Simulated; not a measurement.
# Pd6Pb3TlAs2, PBE: a self-consistent calculation at fixed positions

Program: an electronic-structure code (development build), plane waves with its own PAW datasets. The cell is a crystal's, with a point defect. It was generated, and needn't be a real material.

## Input

Lengths are in Å, energies in eV and positions fractional. Keys for the starting density, mixing and convergence are left out.

```yaml
crystal:
  lattice:
    - [5.860035, 3.444236, -0.0499]
    - [5.877107, -3.47374, 0.084342]
    - [-0.016871, 0.11364, -5.952561]
  atoms:
    - { symbol: Pd, position: [0.930476, 0.059993, 0.968507] }
    - { symbol: Pd, position: [0.056136, 0.942448, 0.474557] }
    - { symbol: Pb, position: [0.655846, 0.973735, 0.682675] }
    - { symbol: Tl, position: [0.339772, 0.02787, 0.201218] }
    - { symbol: Pb, position: [0.003542, 0.350224, 0.704715] }
    - { symbol: Pb, position: [0.992795, 0.656088, 0.211978] }
    - { symbol: As, position: [0.277449, 0.73043, 0.7898] }
    - { symbol: As, position: [0.706287, 0.288442, 0.320886] }
    - { symbol: Pd, position: [0.443852, 0.321577, 0.009485] }
    - { symbol: Pd, position: [0.577169, 0.672994, 0.522335] }
    - { symbol: Pd, position: [0.654813, 0.588341, 0.990426] }
    - { symbol: Pd, position: [0.33016, 0.424673, 0.488984] }
kpoints:
  mp_grid: { grid: [3, 3, 3], shift: [0.0, 0.0, 0.0] }
magnetization:
  spin_polarized: false
scf:
  occupations: { method: fermi_dirac }
  lower_state_search: "off"
hamiltonian:
  pseudopotentials: { kind: paw }
  xc: pbe
basis:
  ecutwfc: 420
```

## Result

- Free energy: -98715.8590 eV per cell, -8226.3216 eV per atom (its zero depends on the PAW datasets)
- Energy extrapolated to zero smearing: -98715.7966 eV per cell
- Valence electrons: 193
- k-points at the start of the run: 14
- Spin: not polarised

Electrons near each atom are the smooth valence density's integral over a sphere (radii in Å: Pd 1.40, Pb 1.40, Tl 1.40, As 1.40). The spheres may overlap, only waves up to 11 Å⁻¹ are summed, and the values aren't ionic charges.

| Atom | Electrons |
|---|---|
| Pd 1 | 17.35 |
| Pd 2 | 17.41 |
| Pb 3 | 12.11 |
| Tl 4 | 11.32 |
| Pb 5 | 12.07 |
| Pb 6 | 12.06 |
| As 7 | 14.21 |
| As 8 | 14.18 |
| Pd 9 | 17.31 |
| Pd 10 | 17.45 |
| Pd 11 | 17.30 |
| Pd 12 | 17.39 |

Long-wave Fourier components of the smooth valence density, as its integral over the cell times exp(-iG·r), in electrons:

| h k l | d, Å | Re | Im |
|---|---|---|---|
| 0 1 0 | 5.970 | -8.40 | 1.22 |
| 0 0 1 | 5.949 | -4.38 | 2.76 |
| 1 0 0 | 5.945 | -11.3 | 2.85 |
| 1 1 0 | 5.868 | 32.0 | 1.38 |
| 0 1 -1 | 4.292 | 11.7 | -11.9 |
| 1 0 1 | 4.270 | 1.38 | 10.1 |
| 1 1 -1 | 4.190 | -7.22 | -1.57 |
| 1 1 1 | 4.166 | 8.13 | 0.25 |
| 1 0 -1 | 4.143 | -4.14 | 10.2 |
| 0 1 1 | 4.140 | -10.2 | -9.24 |
| 1 -1 0 | 3.457 | 25.2 | -0.83 |
| 1 2 0 | 3.412 | 36.9 | 0.22 |
| 2 1 0 | 3.398 | 33.5 | 0.90 |
| 1 -1 1 | 3.040 | -34.5 | -16.4 |

This state isn't known to be the ground state.
